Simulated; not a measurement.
# S3Cu2Sc2, r2SCAN: a self-consistent calculation at fixed positions

Program: an electronic-structure code (development build), plane waves with its own PAW datasets. The cell is a crystal's, with a point defect. It was generated, and needn't be a real material.

## Input

Lengths are in Å, energies in eV and positions fractional. Keys for the starting density, mixing and convergence are left out.

```yaml
crystal:
  lattice:
    - [5.739543, 3.329988, 0.00568]
    - [-1.901884, 3.310421, -0.000133]
    - [0.004747, 0.002491, 6.253505]
  atoms:
    - { symbol: S, position: [0.679635, 0.008523, 0.776924] }
    - { symbol: S, position: [0.318515, 0.024753, 0.271912] }
    - { symbol: S, position: [0.826534, 0.424346, 0.249278] }
    - { symbol: Cu, position: [0.18886, 0.582706, 0.419282] }
    - { symbol: Cu, position: [0.694267, 0.008462, 0.440041] }
    - { symbol: Sc, position: [0.010574, 0.949888, 0.029698] }
    - { symbol: Sc, position: [0.498056, 0.527953, 0.004916] }
kpoints:
  mp_grid: { grid: [3, 5, 3], shift: [0.0, 0.5, 0.0] }
magnetization:
  spin_polarized: false
scf:
  occupations: { method: fermi_dirac, width: 0.0146 }
  lower_state_search: "off"
hamiltonian:
  pseudopotentials: { kind: paw }
  xc: r2scan
total_charge: 1
basis:
  ecutwfc: 500
```

## Result

- Free energy: -20274.6589 eV per cell, -2896.3798 eV per atom (its zero depends on the PAW datasets)
- Energy extrapolated to zero smearing: -20274.6566 eV per cell
- Valence electrons: 77
- k-points at the start of the run: 23
- Spin: not polarised

Electrons near each atom are the smooth valence density's integral over a sphere (radii in Å: S 1.32, Cu 1.40, Sc 1.40). The spheres may overlap, only waves up to 11 Å⁻¹ are summed, and the values aren't ionic charges.

| Atom | Electrons |
|---|---|
| S 1 | 5.43 |
| S 2 | 5.48 |
| S 3 | 5.42 |
| Cu 4 | 18.38 |
| Cu 5 | 18.63 |
| Sc 6 | 9.28 |
| Sc 7 | 9.22 |

Long-wave Fourier components of the smooth valence density, as its integral over the cell times exp(-iG·r), in electrons:

| h k l | d, Å | Re | Im |
|---|---|---|---|
| 1 0 0 | 6.636 | -1.44 | 4.09 |
| 0 0 1 | 6.253 | -13.4 | -22.1 |
| 1 0 1 | 4.555 | -6.17 | -4.76 |
| 1 0 -1 | 4.547 | 5.50 | 3.83 |
| 0 1 0 | 3.818 | 5.86 | 8.19 |
| 2 0 0 | 3.318 | -15.0 | -18.5 |
| 1 1 0 | 3.315 | 7.90 | 27.2 |
| 1 -1 0 | 3.303 | -9.94 | 20.0 |
| 0 1 -1 | 3.259 | -4.91 | -5.14 |
| 0 1 1 | 3.258 | -0.70 | -0.07 |
| 0 0 2 | 3.127 | 22.9 | 21.4 |
| 2 0 1 | 2.933 | 28.6 | 25.3 |
| 1 1 1 | 2.930 | 19.3 | -24.5 |
| 2 0 -1 | 2.929 | 33.7 | 6.83 |

This state isn't known to be the ground state.
